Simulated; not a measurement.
# YbP2Ni2, PBE: a self-consistent calculation at fixed positions

Program: an electronic-structure code (development build), plane waves with its own PAW datasets. The cell is strained, with displaced atoms. It was generated, and needn't be a real material.

## Input

Lengths are in Å, energies in eV and positions fractional. Keys for the starting density, mixing and convergence are left out.

```yaml
crystal:
  lattice:
    - [0.000693, 3.801744, -0.075413]
    - [3.69047, 0.000693, -0.017458]
    - [1.866816, 1.992944, -4.44902]
  atoms:
    - { symbol: Yb, position: [0.999965, 0.004085, 0.993855] }
    - { symbol: P, position: [0.383942, 0.366227, 0.255491] }
    - { symbol: P, position: [0.625166, 0.62481, 0.748412] }
    - { symbol: Ni, position: [0.759397, 0.259031, 0.481578] }
    - { symbol: Ni, position: [0.266173, 0.752127, 0.48479] }
kpoints:
  mp_grid: { grid: [5, 5, 4], shift: [0.0, 0.5, 0.5] }
magnetization:
  spin_polarized: false
scf:
  occupations: { method: methfessel_paxton, width: 0.0129 }
  lower_state_search: "off"
hamiltonian:
  pseudopotentials: { kind: paw }
  xc: pbe
basis:
  ecutwfc: 420
```

## Result

- Free energy: -26989.7453 eV per cell, -5397.9491 eV per atom (its zero depends on the PAW datasets)
- Energy extrapolated to zero smearing: -26989.7453 eV per cell
- Valence electrons: 70
- k-points at the start of the run: 50
- Spin: not polarised

Electrons near each atom are the smooth valence density's integral over a sphere (radii in Å: Yb 1.40, P 1.39, Ni 1.38). The spheres may overlap, only waves up to 11 Å⁻¹ are summed, and the values aren't ionic charges.

| Atom | Electrons |
|---|---|
| Yb 1 | 22.33 |
| P 2 | 5.74 |
| P 3 | 5.42 |
| Ni 4 | 18.67 |
| Ni 5 | 18.69 |

Long-wave Fourier components of the smooth valence density, as its integral over the cell times exp(-iG·r), in electrons:

| h k l | d, Å | Re | Im |
|---|---|---|---|
| 0 0 1 | 4.400 | -11.6 | -2.56 |
| 1 0 1 | 3.541 | 15.7 | 0.86 |
| 1 0 0 | 3.438 | 13.8 | 0.15 |
| 0 1 1 | 3.415 | 14.8 | 0.20 |
| 0 1 0 | 3.392 | 13.9 | -0.52 |
| 1 1 1 | 2.647 | -7.85 | 0.41 |
| 1 -1 0 | 2.647 | -7.81 | 1.40 |
| 1 0 2 | 2.369 | 14.3 | 0.87 |
| 0 1 2 | 2.307 | 14.7 | 0.69 |
| 1 1 2 | 2.304 | 36.7 | 2.95 |
| 1 -1 1 | 2.290 | 36.5 | 2.29 |
| 0 1 -1 | 2.286 | 15.3 | -0.92 |
| 1 0 -1 | 2.277 | 14.7 | -0.58 |
| 1 -1 -1 | 2.247 | 36.0 | -3.62 |

This state isn't known to be the ground state.
